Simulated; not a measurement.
# Ag3Hg2S4, PBEsol: a self-consistent calculation at fixed positions

Program: an electronic-structure code (development build), plane waves with its own PAW datasets. The cell is a crystal's, with a point defect. It was generated, and needn't be a real material.

## Input

Lengths are in Å, energies in eV and positions fractional. Keys for the starting density, mixing and convergence are left out.

```yaml
crystal:
  lattice:
    - [4.009105, 0.014496, -0.106557]
    - [0.028727, 8.001292, -0.295197]
    - [-2.088716, -0.238891, 6.135925]
  atoms:
    - { symbol: Ag, position: [0.646576, 0.138537, 0.415969] }
    - { symbol: Ag, position: [0.378725, 0.853597, 0.582833] }
    - { symbol: Ag, position: [0.642371, 0.342415, 0.889673] }
    - { symbol: Hg, position: [0.015667, 0.006503, 0.02051] }
    - { symbol: Hg, position: [0.00583, 0.492179, 0.505709] }
    - { symbol: S, position: [0.221247, 0.374942, 0.218521] }
    - { symbol: S, position: [0.796163, 0.857371, 0.276251] }
    - { symbol: S, position: [0.768495, 0.646702, 0.786701] }
    - { symbol: S, position: [0.20008, 0.132504, 0.767941] }
kpoints:
  mp_grid: { grid: [5, 3, 3], shift: [0.0, 0.5, 0.0] }
magnetization:
  spin_polarized: false
scf:
  occupations: { method: fermi_dirac }
  lower_state_search: "off"
hamiltonian:
  pseudopotentials: { kind: paw }
  xc: pbesol
total_charge: 1
basis:
  ecutwfc: 420
```

## Result

- Free energy: -53451.1348 eV per cell, -5939.0150 eV per atom (its zero depends on the PAW datasets)
- Energy extrapolated to zero smearing: -53451.0176 eV per cell
- Valence electrons: 120
- k-points at the start of the run: 23
- Spin: not polarised

Electrons near each atom are the smooth valence density's integral over a sphere (radii in Å: Ag 1.40, Hg 1.40, S 1.32). The spheres may overlap, only waves up to 11 Å⁻¹ are summed, and the values aren't ionic charges.

| Atom | Electrons |
|---|---|
| Ag 1 | 17.95 |
| Ag 2 | 17.99 |
| Ag 3 | 17.99 |
| Hg 4 | 18.58 |
| Hg 5 | 18.47 |
| S 6 | 5.12 |
| S 7 | 5.11 |
| S 8 | 5.08 |
| S 9 | 5.34 |

Long-wave Fourier components of the smooth valence density, as its integral over the cell times exp(-iG·r), in electrons:

| h k l | d, Å | Re | Im |
|---|---|---|---|
| 0 1 0 | 7.984 | 12.4 | -15.2 |
| 0 0 1 | 6.066 | -14.6 | 9.05 |
| 0 1 -1 | 5.014 | 11.2 | -3.38 |
| 0 1 1 | 4.665 | 3.23 | -19.0 |
| 0 2 0 | 3.992 | 15.4 | 13.5 |
| 1 0 -1 | 3.851 | 6.50 | 13.8 |
| 1 0 0 | 3.760 | 3.93 | 10.8 |
| 1 1 -1 | 3.508 | 11.9 | -7.12 |
| 0 2 -1 | 3.455 | 10.3 | 12.3 |
| 1 -1 -1 | 3.430 | 33.8 | -10.4 |
| 1 -1 0 | 3.426 | -21.7 | -9.43 |
| 1 1 0 | 3.378 | 9.56 | -0.96 |
| 0 2 1 | 3.226 | -9.03 | 0.65 |
| 0 0 2 | 3.033 | 29.9 | 10.0 |

This state isn't known to be the ground state.
